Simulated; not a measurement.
# AsSe2Cu2, LDA +U with spin-orbit coupling: a self-consistent calculation at fixed positions

Program: an electronic-structure code (development build), plane waves with its own PAW datasets. The cell is a known structure type with other elements put in, at an estimated volume. It was generated, and needn't be a real material.

## Input

Lengths are in Å, energies in eV and positions fractional. Keys for the starting density, mixing and convergence are left out.

```yaml
crystal:
  lattice:
    - [0.0, 3.855622, 0.0]
    - [3.855622, 0.0, 0.0]
    - [1.927811, 1.927811, -6.291869]
  atoms:
    - { symbol: As, position: [0.0, 0.0, 0.0] }
    - { symbol: Se, position: [0.3614, 0.3614, 0.2772] }
    - { symbol: Se, position: [0.6386, 0.6386, 0.7228] }
    - { symbol: Cu, position: [0.75, 0.25, 0.5], spin: 1, spin_axis: [0.28114, 0.28114, -0.91756] }
    - { symbol: Cu, position: [0.25, 0.75, 0.5], spin: 1, spin_axis: [0.28114, 0.28114, -0.91756] }
kpoints:
  mp_grid: { grid: [5, 5, 3], shift: [0.5, 0.5, 0.0] }
magnetization:
  noncollinear: true
  spin_orbit: true
scf:
  occupations: { method: cold, width: 0.0502 }
hamiltonian:
  pseudopotentials: { kind: paw_fr }
  xc: lda
  hubbard:
    projectors: all-electron-ortho-atomic
    sites: [{ species: Cu, l: d, u_eff: 5.7 }]
basis:
  ecutwfc: 420
```

## Result

- Free energy: -28650.0415 eV per cell, -5730.0083 eV per atom (its zero depends on the PAW datasets)
- Energy extrapolated to zero smearing: -28650.0413 eV per cell
- Valence electrons: 85
- k-points at the start of the run: 24
- Spin: spinor wavefunctions, with every site's spin moment under 0.01 μB

Electrons near each atom are the smooth valence density's integral over a sphere (radii in Å: As 1.40, Se 1.40, Cu 1.40). The spheres may overlap, only waves up to 11 Å⁻¹ are summed, and the values aren't ionic charges.

| Atom | Electrons |
|---|---|
| As 1 | 13.49 |
| Se 2 | 15.04 |
| Se 3 | 15.04 |
| Cu 4 | 18.89 |
| Cu 5 | 18.89 |

Eigenvalues of the Hubbard occupation matrices (spin and orbital together):

- Cu 4 3d: 0.98 0.98 0.98 0.98 0.98 0.98 0.99 0.99 0.99 0.99
- Cu 5 3d: 0.98 0.98 0.98 0.98 0.98 0.98 0.99 0.99 0.99 0.99

Long-wave Fourier components of the smooth valence density, as its integral over the cell times exp(-iG·r), in electrons:

| h k l | d, Å | Re | Im |
|---|---|---|---|
| 0 0 1 | 6.292 | -27.0 | 0.00 |
| 0 1 0 | 3.687 | -4.53 | 0.00 |
| 0 1 1 | 3.687 | -4.53 | 0.00 |
| 1 0 0 | 3.687 | -4.53 | 0.00 |
| 1 0 1 | 3.687 | -4.53 | 0.00 |
| 0 0 2 | 3.146 | 18.9 | 0.00 |
| 0 1 2 | 2.839 | 27.6 | 0.00 |
| 0 1 -1 | 2.839 | 27.6 | 0.00 |
| 1 0 2 | 2.839 | 27.6 | 0.00 |
| 1 0 -1 | 2.839 | 27.6 | 0.00 |
| 1 1 1 | 2.726 | 1.74 | 0.00 |
| 1 -1 0 | 2.726 | 1.74 | 0.00 |
| 1 1 0 | 2.502 | 32.1 | 0.00 |
| 1 1 2 | 2.502 | 32.1 | 0.00 |

This state isn't known to be the ground state.
